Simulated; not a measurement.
# NbMoF6, r2SCAN with spin-orbit coupling: a self-consistent calculation at fixed positions

Program: an electronic-structure code (development build), plane waves with its own PAW datasets. The cell is a known structure type with other elements put in, at an estimated volume. It was generated, and needn't be a real material.

## Input

Lengths are in Å, energies in eV and positions fractional. Keys for the starting density, mixing and convergence are left out.

```yaml
crystal:
  lattice:
    - [0.0, 5.695777, 0.0]
    - [5.695777, 0.0, 0.0]
    - [2.847889, 2.847889, -4.345187]
  atoms:
    - { symbol: Nb, position: [0.0, 0.0, 0.0], spin: 1, spin_axis: [0.48068, 0.48068, -0.73341] }
    - { symbol: Mo, position: [0.5, 0.5, 0.0], spin: -2, spin_axis: [0.48068, 0.48068, -0.73341] }
    - { symbol: F, position: [0.244, 0.244, 0.0] }
    - { symbol: F, position: [0.244, 0.756, 0.0] }
    - { symbol: F, position: [0.756, 0.756, 0.0] }
    - { symbol: F, position: [0.756, 0.244, 0.0] }
    - { symbol: F, position: [0.216, 0.216, 0.568] }
    - { symbol: F, position: [0.784, 0.784, 0.432] }
kpoints:
  mp_grid: { grid: [4, 4, 4], shift: [0.0, 0.0, 0.0] }
magnetization:
  noncollinear: true
  spin_orbit: true
scf:
  occupations: { method: fermi_dirac, width: 0.0867 }
hamiltonian:
  pseudopotentials: { kind: paw_fr }
  xc: r2scan
basis:
  ecutwfc: 500
```

## Result

- Free energy: -14382.0837 eV per cell, -1797.7605 eV per atom (its zero depends on the PAW datasets)
- Energy extrapolated to zero smearing: -14382.0701 eV per cell
- Valence electrons: 69
- k-points at the start of the run: 24
- Spin: spinor wavefunctions
- Total spin moment of the cell: about (-1.4, -1.4, 2.1) μB

Electrons near each atom are the smooth valence density's integral over a sphere (radii in Å: Nb 1.40, Mo 1.40, F 0.96). The spheres may overlap, only waves up to 11 Å⁻¹ are summed, and the values aren't ionic charges. The spin moments are the program's own, under a smooth weight round each atom that overlaps its neighbours', so an atom can show some of a neighbour's spin and they needn't add up to the total.

| Atom | Electrons | Spin moment (x, y, z), μB |
|---|---|---|
| Nb 1 | 12.21 | 0.28, 0.28, -0.43 |
| Mo 2 | 12.55 | -1.24, -1.24, 1.89 |
| F 3 | 6.82 | -0.04, -0.04, 0.06 |
| F 4 | 6.82 | -0.04, -0.04, 0.06 |
| F 5 | 6.82 | -0.04, -0.04, 0.06 |
| F 6 | 6.82 | -0.04, -0.04, 0.06 |
| F 7 | 6.79 | -0.04, -0.04, 0.07 |
| F 8 | 6.79 | -0.04, -0.04, 0.07 |

Long-wave Fourier components of the smooth valence density, as its integral over the cell times exp(-iG·r), in electrons:

| h k l | d, Å | Re | Im |
|---|---|---|---|
| 0 1 1 | 4.764 | 2.47 | 0.00 |
| 1 0 1 | 4.764 | 2.47 | 0.00 |
| 0 1 0 | 4.764 | 2.47 | 0.00 |
| 1 0 0 | 4.764 | 2.47 | 0.00 |
| 0 0 1 | 4.345 | 32.7 | 0.00 |
| 1 -1 0 | 4.027 | 30.5 | 0.00 |
| 1 1 1 | 4.027 | 30.5 | 0.00 |
| 1 1 2 | 2.954 | 4.25 | 0.00 |
| 1 -1 1 | 2.954 | 4.25 | 0.00 |
| 1 -1 -1 | 2.954 | 4.25 | 0.00 |
| 1 1 0 | 2.954 | 4.25 | 0.00 |
| 0 2 1 | 2.848 | 3.06 | 0.00 |
| 2 0 1 | 2.848 | 3.06 | 0.00 |
| 0 1 2 | 2.582 | -6.06 | 0.00 |

This state isn't known to be the ground state.
